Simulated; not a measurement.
# Hg4Se8, LDA with spin-orbit coupling: a self-consistent calculation at fixed positions

Program: an electronic-structure code (development build), plane waves with its own PAW datasets. The cell is a known structure type with other elements put in, at an estimated volume. It was generated, and needn't be a real material.

## Input

Lengths are in Å, energies in eV and positions fractional. Keys for the starting density, mixing and convergence are left out.

```yaml
crystal:
  lattice:
    - [4.345216, 0.0, 0.0]
    - [0.0, 12.794526, 0.0]
    - [0.0, 0.0, 5.990872]
  atoms:
    - { symbol: Hg, position: [0.05, 0.126, 0.25] }
    - { symbol: Hg, position: [0.95, 0.874, 0.75] }
    - { symbol: Hg, position: [0.55, 0.374, 0.75] }
    - { symbol: Hg, position: [0.45, 0.626, 0.25] }
    - { symbol: Se, position: [0.406, 0.255, 0.25] }
    - { symbol: Se, position: [0.594, 0.745, 0.75] }
    - { symbol: Se, position: [0.906, 0.245, 0.75] }
    - { symbol: Se, position: [0.094, 0.755, 0.25] }
    - { symbol: Se, position: [0.806, 0.496, 0.25] }
    - { symbol: Se, position: [0.194, 0.504, 0.75] }
    - { symbol: Se, position: [0.306, 0.004, 0.75] }
    - { symbol: Se, position: [0.694, 0.996, 0.25] }
kpoints:
  mp_grid: { grid: [4, 2, 3], shift: [0.0, 0.0, 0.5] }
magnetization:
  noncollinear: true
  spin_orbit: true
scf:
  occupations: { method: fermi_dirac }
hamiltonian:
  pseudopotentials: { kind: paw_fr }
  xc: lda
basis:
  ecutwfc: 420
```

## Result

- Free energy: -97306.3856 eV per cell, -8108.8655 eV per atom (its zero depends on the PAW datasets)
- Energy extrapolated to zero smearing: -97306.1027 eV per cell
- Valence electrons: 208
- k-points at the start of the run: 12
- Spin: spinor wavefunctions, with every site's spin moment under 0.01 μB

Electrons near each atom are the smooth valence density's integral over a sphere (radii in Å: Hg 1.40, Se 1.40). The spheres may overlap, only waves up to 11 Å⁻¹ are summed, and the values aren't ionic charges.

| Atom | Electrons |
|---|---|
| Hg 1 | 18.88 |
| Hg 2 | 18.88 |
| Hg 3 | 18.88 |
| Hg 4 | 18.88 |
| Se 5 | 14.97 |
| Se 6 | 14.97 |
| Se 7 | 14.97 |
| Se 8 | 14.97 |
| Se 9 | 14.91 |
| Se 10 | 14.91 |
| Se 11 | 14.91 |
| Se 12 | 14.91 |

Long-wave Fourier components of the smooth valence density, as its integral over the cell times exp(-iG·r), in electrons:

| h k l | d, Å | Re | Im |
|---|---|---|---|
| 0 2 0 | 6.397 | -0.88 | 0.00 |
| 0 2 1 | 4.373 | -56.9 | 0.00 |
| 0 2 -1 | 4.373 | 56.9 | 0.00 |
| 1 1 0 | 4.114 | 24.5 | 0.00 |
| 1 -1 0 | 4.114 | 24.5 | 0.00 |
| 1 2 0 | 3.595 | -18.0 | 0.00 |
| 1 -2 0 | 3.595 | 18.0 | 0.00 |
| 1 0 1 | 3.517 | 0.83 | 0.00 |
| 1 0 -1 | 3.517 | -0.83 | 0.00 |
| 1 1 1 | 3.392 | 1.36 | 0.00 |
| 1 1 -1 | 3.392 | -1.36 | 0.00 |
| 1 -1 1 | 3.392 | -1.36 | 0.00 |
| 1 -1 -1 | 3.392 | 1.36 | 0.00 |
| 0 4 0 | 3.199 | 37.2 | 0.00 |

This state isn't known to be the ground state.
